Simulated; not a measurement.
# ZnH, PBE: a self-consistent calculation at fixed positions

Program: an electronic-structure code (development build), plane waves with its own PAW datasets. The cell is a known structure type with other elements put in, at an estimated volume. It was generated, and needn't be a real material.

## Input

Lengths are in Å, energies in eV and positions fractional. Keys for the starting density, mixing and convergence are left out.

```yaml
crystal:
  lattice:
    - [2.855162, 0.0, 0.0]
    - [0.0, 2.855162, 0.0]
    - [0.0, 0.0, 2.836757]
  atoms:
    - { symbol: Zn, position: [0.5, 0.5, 0.5] }
    - { symbol: H, position: [0.0, 0.0, 0.0] }
kpoints:
  mp_grid: { grid: [6, 6, 6], shift: [0.0, 0.0, 0.5] }
magnetization:
  spin_polarized: false
scf:
  occupations: { method: fermi_dirac }
  lower_state_search: "off"
hamiltonian:
  pseudopotentials: { kind: paw }
  xc: pbe
basis:
  ecutwfc: 420
```

## Result

- Free energy: -3333.4950 eV per cell, -1666.7475 eV per atom (its zero depends on the PAW datasets)
- Energy extrapolated to zero smearing: -3333.4836 eV per cell
- Valence electrons: 13
- k-points at the start of the run: 30
- Spin: not polarised

Electrons near each atom are the smooth valence density's integral over a sphere (radii in Å: Zn 1.40, H 0.66). The spheres may overlap, only waves up to 11 Å⁻¹ are summed, and the values aren't ionic charges.

| Atom | Electrons |
|---|---|
| Zn 1 | 10.87 |
| H 2 | 0.52 |

Long-wave Fourier components of the smooth valence density, as its integral over the cell times exp(-iG·r), in electrons:

| h k l | d, Å | Re | Im |
|---|---|---|---|
| 0 1 0 | 2.855 | -7.53 | 0.00 |
| 1 0 0 | 2.855 | -7.53 | 0.00 |
| 0 0 1 | 2.837 | -7.50 | 0.00 |
| 1 1 0 | 2.019 | 6.83 | 0.00 |
| 1 -1 0 | 2.019 | 6.83 | 0.00 |
| 0 1 1 | 2.012 | 6.81 | 0.00 |
| 0 1 -1 | 2.012 | 6.81 | 0.00 |
| 1 0 1 | 2.012 | 6.81 | 0.00 |
| 1 0 -1 | 2.012 | 6.81 | 0.00 |
| 1 1 1 | 1.645 | -5.15 | 0.00 |
| 1 1 -1 | 1.645 | -5.15 | 0.00 |
| 1 -1 1 | 1.645 | -5.15 | 0.00 |
| 1 -1 -1 | 1.645 | -5.15 | 0.00 |
| 0 2 0 | 1.428 | 4.79 | 0.00 |

This state isn't known to be the ground state.
